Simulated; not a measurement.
# Rb2H2, Hartree-Fock: a self-consistent calculation at fixed positions

Program: an electronic-structure code (development build), plane waves with its own PAW datasets. The cell is strained, with displaced atoms. It was generated, and needn't be a real material.

## Input

Lengths are in Å, energies in eV and positions fractional. Keys for the starting density, mixing and convergence are left out.

```yaml
crystal:
  lattice:
    - [-3.130296, 5.799551, 3.169281]
    - [2.905159, 0.032928, 2.878289]
    - [3.06563, 2.931214, -0.127542]
  atoms:
    - { symbol: Rb, position: [0.010534, 0.0475, 0.013607] }
    - { symbol: Rb, position: [0.514655, 0.457672, 0.045662] }
    - { symbol: H, position: [0.272324, 0.849668, 0.402174] }
    - { symbol: H, position: [0.781159, 0.180804, 0.443665] }
kpoints:
  mp_grid: { grid: [2, 3, 3], shift: [0, 0, 0] }
magnetization:
  spin_polarized: false
scf:
  occupations: { method: fermi_dirac }
hamiltonian:
  pseudopotentials: { kind: paw }
  xc: hf
basis:
  ecutwfc: 420
```

## Result

The hybrid ran on the mesh above. Its free energy and density were then corrected to a 3×5×5 mesh, by adding the change that a PBE run showed between the two meshes.

- Free energy: -6485.8441 eV per cell, -1621.4610 eV per atom (its zero depends on the PAW datasets)
- Valence electrons: 20
- k-points at the start of the run: 10
- Spin: not polarised

Electrons near each atom are the smooth valence density's integral over a sphere (radii in Å: Rb 1.40, H 0.66). The spheres may overlap, only waves up to 11 Å⁻¹ are summed, and the values aren't ionic charges.

| Atom | Electrons |
|---|---|
| Rb 1 | 7.47 |
| Rb 2 | 7.46 |
| H 3 | 0.63 |
| H 4 | 0.64 |

Long-wave Fourier components of the smooth valence density, as its integral over the cell times exp(-iG·r), in electrons:

| h k l | d, Å | Re | Im |
|---|---|---|---|
| 1 0 0 | 7.069 | 0.08 | 0.18 |
| 0 1 1 | 3.571 | -1.10 | -2.05 |
| 1 0 1 | 3.566 | -0.02 | 1.02 |
| 0 0 1 | 3.558 | 8.03 | -2.75 |
| 2 0 0 | 3.535 | 7.92 | -0.92 |
| 0 1 0 | 3.520 | 0.98 | -2.86 |
| 1 1 1 | 3.370 | 7.27 | -3.00 |
| 1 -1 0 | 3.320 | 7.33 | -0.42 |
| 1 -1 -1 | 3.032 | 9.74 | 0.12 |
| 1 1 0 | 3.006 | 9.63 | -1.21 |
| 2 0 1 | 2.907 | 9.24 | -2.44 |
| 1 0 -1 | 2.895 | 0.21 | -0.82 |
| 2 1 1 | 2.695 | 0.13 | -0.99 |
| 2 -1 0 | 2.665 | -0.49 | 2.29 |

This state isn't known to be the ground state.
